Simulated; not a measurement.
# TbO2, PBE +U with spin-orbit coupling: a self-consistent calculation at fixed positions

Program: an electronic-structure code (development build), plane waves with its own PAW datasets. The cell is a known structure type with other elements put in, at an estimated volume. It was generated, and needn't be a real material.

## Input

Lengths are in Å, energies in eV and positions fractional. Keys for the starting density, mixing and convergence are left out.

```yaml
crystal:
  lattice:
    - [0.0, 2.53439427, 2.53439427]
    - [2.53439427, 0.0, 2.53439427]
    - [2.53439427, 2.53439427, 0.0]
  atoms:
    - { symbol: Tb, position: [0.0, 0.0, 0.0] }
    - { symbol: O, position: [0.25, 0.25, 0.25] }
    - { symbol: O, position: [0.75, 0.75, 0.75] }
kpoints:
  mp_grid: { grid: [6, 6, 6], shift: [0.0, 0.0, 0.0] }
magnetization:
  noncollinear: true
  spin_orbit: true
scf:
  occupations: { method: fermi_dirac }
hamiltonian:
  pseudopotentials: { kind: paw_fr }
  xc: pbe
  hubbard:
    projectors: all-electron-ortho-atomic
    sites: [{ species: Tb, l: f, u: 3.29, j: 0.61 }]
basis:
  ecutwfc: 420
```

## Result

- Free energy: -11088.2190 eV per cell, -3696.0730 eV per atom (its zero depends on the PAW datasets)
- Energy extrapolated to zero smearing: -11088.1645 eV per cell
- Valence electrons: 31
- k-points at the start of the run: 112 (the crystal's symmetry wasn't imposed)
- Spin: spinor wavefunctions, with every site's spin moment under 0.01 μB

Electrons near each atom are the smooth valence density's integral over a sphere (radii in Å: Tb 1.40, O 0.95). The spheres may overlap, only waves up to 11 Å⁻¹ are summed, and the values aren't ionic charges.

| Atom | Electrons |
|---|---|
| Tb 1 | 17.32 |
| O 2 | 5.76 |
| O 3 | 5.76 |

Eigenvalues of the Hubbard occupation matrices (spin and orbital together):

- Tb 1 4f: 0.05 0.05 0.05 0.05 0.14 0.14 0.75 0.75 0.99 0.99 1.00 1.00 1.00 1.00

Long-wave Fourier components of the smooth valence density, as its integral over the cell times exp(-iG·r), in electrons:

| h k l | d, Å | Re | Im |
|---|---|---|---|
| 0 0 1 | 2.926 | 11.3 | 0.00 |
| 0 1 0 | 2.926 | 11.3 | 0.00 |
| 1 0 0 | 2.926 | 11.3 | 0.00 |
| 1 1 1 | 2.926 | 11.3 | 0.00 |
| 0 1 1 | 2.534 | 1.95 | 0.00 |
| 1 0 1 | 2.534 | 1.95 | 0.00 |
| 1 1 0 | 2.534 | 1.95 | 0.00 |
| 0 1 -1 | 1.792 | 11.5 | 0.00 |
| 1 0 -1 | 1.792 | 11.5 | 0.00 |
| 1 1 2 | 1.792 | 11.5 | 0.00 |
| 1 2 1 | 1.792 | 11.5 | 0.00 |
| 1 -1 0 | 1.792 | 11.5 | 0.00 |
| 2 1 1 | 1.792 | 11.5 | 0.00 |
| 0 1 2 | 1.528 | 4.70 | 0.00 |

A later search on this cell and these settings reached a lower state, so the state above isn't the ground state. An open f shell has many self-consistent states, and a run often ends in a higher one.
